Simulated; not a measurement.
# Bi4I4S4, LDA: a self-consistent calculation at fixed positions

Program: an electronic-structure code (development build), plane waves with its own PAW datasets. The cell is a known structure type with other elements put in, at an estimated volume. It was generated, and needn't be a real material.

## Input

Lengths are in Å, energies in eV and positions fractional. Keys for the starting density, mixing and convergence are left out.

```yaml
crystal:
  lattice:
    - [8.511756, 0.0, 0.0]
    - [0.0, 4.130747, 0.0]
    - [0.0, 0.0, 10.349133]
  atoms:
    - { symbol: Bi, position: [0.87147, 0.25, 0.37255] }
    - { symbol: Bi, position: [0.62853, 0.75, 0.87255] }
    - { symbol: Bi, position: [0.37147, 0.25, 0.12745] }
    - { symbol: Bi, position: [0.12853, 0.75, 0.62745] }
    - { symbol: I, position: [0.01489, 0.75, 0.17185] }
    - { symbol: I, position: [0.48511, 0.25, 0.67185] }
    - { symbol: I, position: [0.51489, 0.75, 0.32815] }
    - { symbol: I, position: [0.98511, 0.25, 0.82815] }
    - { symbol: S, position: [0.1694, 0.25, 0.4485] }
    - { symbol: S, position: [0.3306, 0.75, 0.9485] }
    - { symbol: S, position: [0.6694, 0.25, 0.0515] }
    - { symbol: S, position: [0.8306, 0.75, 0.5515] }
kpoints:
  mp_grid: { grid: [2, 4, 2], shift: [0.0, 0.0, 0.5] }
magnetization:
  spin_polarized: false
scf:
  occupations: { method: fermi_dirac }
  lower_state_search: "off"
hamiltonian:
  pseudopotentials: { kind: paw }
  xc: lda
basis:
  ecutwfc: 420
```

## Result

- Free energy: -81249.8177 eV per cell, -6770.8181 eV per atom (its zero depends on the PAW datasets)
- Energy extrapolated to zero smearing: -81249.8177 eV per cell
- Valence electrons: 152
- k-points at the start of the run: 6
- Spin: not polarised

Electrons near each atom are the smooth valence density's integral over a sphere (radii in Å: Bi 1.40, I 1.40, S 1.32). The spheres may overlap, only waves up to 11 Å⁻¹ are summed, and the values aren't ionic charges.

| Atom | Electrons |
|---|---|
| Bi 1 | 12.65 |
| Bi 2 | 12.65 |
| Bi 3 | 12.65 |
| Bi 4 | 12.65 |
| I 5 | 15.06 |
| I 6 | 15.06 |
| I 7 | 15.06 |
| I 8 | 15.06 |
| S 9 | 5.18 |
| S 10 | 5.18 |
| S 11 | 5.18 |
| S 12 | 5.18 |

Long-wave Fourier components of the smooth valence density, as its integral over the cell times exp(-iG·r), in electrons:

| h k l | d, Å | Re | Im |
|---|---|---|---|
| 1 0 1 | 6.574 | -5.55 | 0.00 |
| 1 0 -1 | 6.574 | -5.55 | 0.00 |
| 0 0 2 | 5.175 | -18.0 | 0.00 |
| 1 0 2 | 4.422 | -26.1 | 0.00 |
| 1 0 -2 | 4.422 | 26.1 | 0.00 |
| 2 0 0 | 4.256 | 40.2 | 0.00 |
| 2 0 1 | 3.936 | 16.3 | 0.00 |
| 2 0 -1 | 3.936 | -16.3 | 0.00 |
| 0 1 1 | 3.836 | 10.3 | 0.00 |
| 0 1 -1 | 3.836 | -10.3 | 0.00 |
| 1 1 1 | 3.498 | -5.36 | 0.00 |
| 1 1 -1 | 3.498 | -5.36 | 0.00 |
| 1 -1 1 | 3.498 | 5.36 | 0.00 |
| 1 -1 -1 | 3.498 | 5.36 | 0.00 |

This state isn't known to be the ground state.
